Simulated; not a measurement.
# PdSn3, revPBE with spin-orbit coupling: a self-consistent calculation at fixed positions

Program: an electronic-structure code (development build), plane waves with its own PAW datasets. The cell matches entry 9009821 of the Crystallography Open Database, at 1.009 times its volume per atom.

## Input

Lengths are in Å, energies in eV and positions fractional. Keys for the starting density, mixing and convergence are left out.

```yaml
crystal:
  lattice:
    - [3.98776483, 0.0, 0.0]
    - [0.0, 3.98776483, 0.0]
    - [0.0, 0.0, 3.98776483]
  atoms:
    - { symbol: Pd, position: [0.0, 0.0, 0.0], spin: 1, spin_axis: [0.0, 0.0, 1.0] }
    - { symbol: Sn, position: [0.0, 0.5, 0.5] }
    - { symbol: Sn, position: [0.5, 0.0, 0.5] }
    - { symbol: Sn, position: [0.5, 0.5, 0.0] }
kpoints:
  mp_grid: { grid: [5, 5, 5], shift: [0.0, 0.0, 0.0] }
magnetization:
  noncollinear: true
  spin_orbit: true
scf:
  occupations: { method: gaussian, width: 0.1356 }
hamiltonian:
  pseudopotentials: { kind: paw_fr }
  xc: revpbe
basis:
  ecutwfc: 420
```

## Result

- Free energy: -25073.0223 eV per cell, -6268.2556 eV per atom (its zero depends on the PAW datasets)
- Energy extrapolated to zero smearing: -25073.0133 eV per cell
- Valence electrons: 60
- k-points at the start of the run: 18
- Spin: spinor wavefunctions, with every site's spin moment under 0.01 μB

Electrons near each atom are the smooth valence density's integral over a sphere (radii in Å: Pd 1.40, Sn 1.40). The spheres may overlap, only waves up to 11 Å⁻¹ are summed, and the values aren't ionic charges.

| Atom | Electrons |
|---|---|
| Pd 1 | 17.71 |
| Sn 2 | 12.75 |
| Sn 3 | 12.75 |
| Sn 4 | 12.75 |

Long-wave Fourier components of the smooth valence density, as its integral over the cell times exp(-iG·r), in electrons:

| h k l | d, Å | Re | Im |
|---|---|---|---|
| 0 0 1 | 3.988 | 3.93 | 0.00 |
| 0 1 0 | 3.988 | 3.93 | 0.00 |
| 1 0 0 | 3.988 | 3.93 | 0.00 |
| 0 1 1 | 2.820 | 3.40 | 0.00 |
| 0 1 -1 | 2.820 | 3.40 | 0.00 |
| 1 0 1 | 2.820 | 3.40 | 0.00 |
| 1 0 -1 | 2.820 | 3.40 | 0.00 |
| 1 1 0 | 2.820 | 3.40 | 0.00 |
| 1 -1 0 | 2.820 | 3.40 | 0.00 |
| 1 1 1 | 2.302 | 27.7 | 0.00 |
| 1 1 -1 | 2.302 | 27.7 | 0.00 |
| 1 -1 1 | 2.302 | 27.7 | 0.00 |
| 1 -1 -1 | 2.302 | 27.7 | 0.00 |
| 0 0 2 | 1.994 | 22.8 | 0.00 |

This state isn't known to be the ground state.
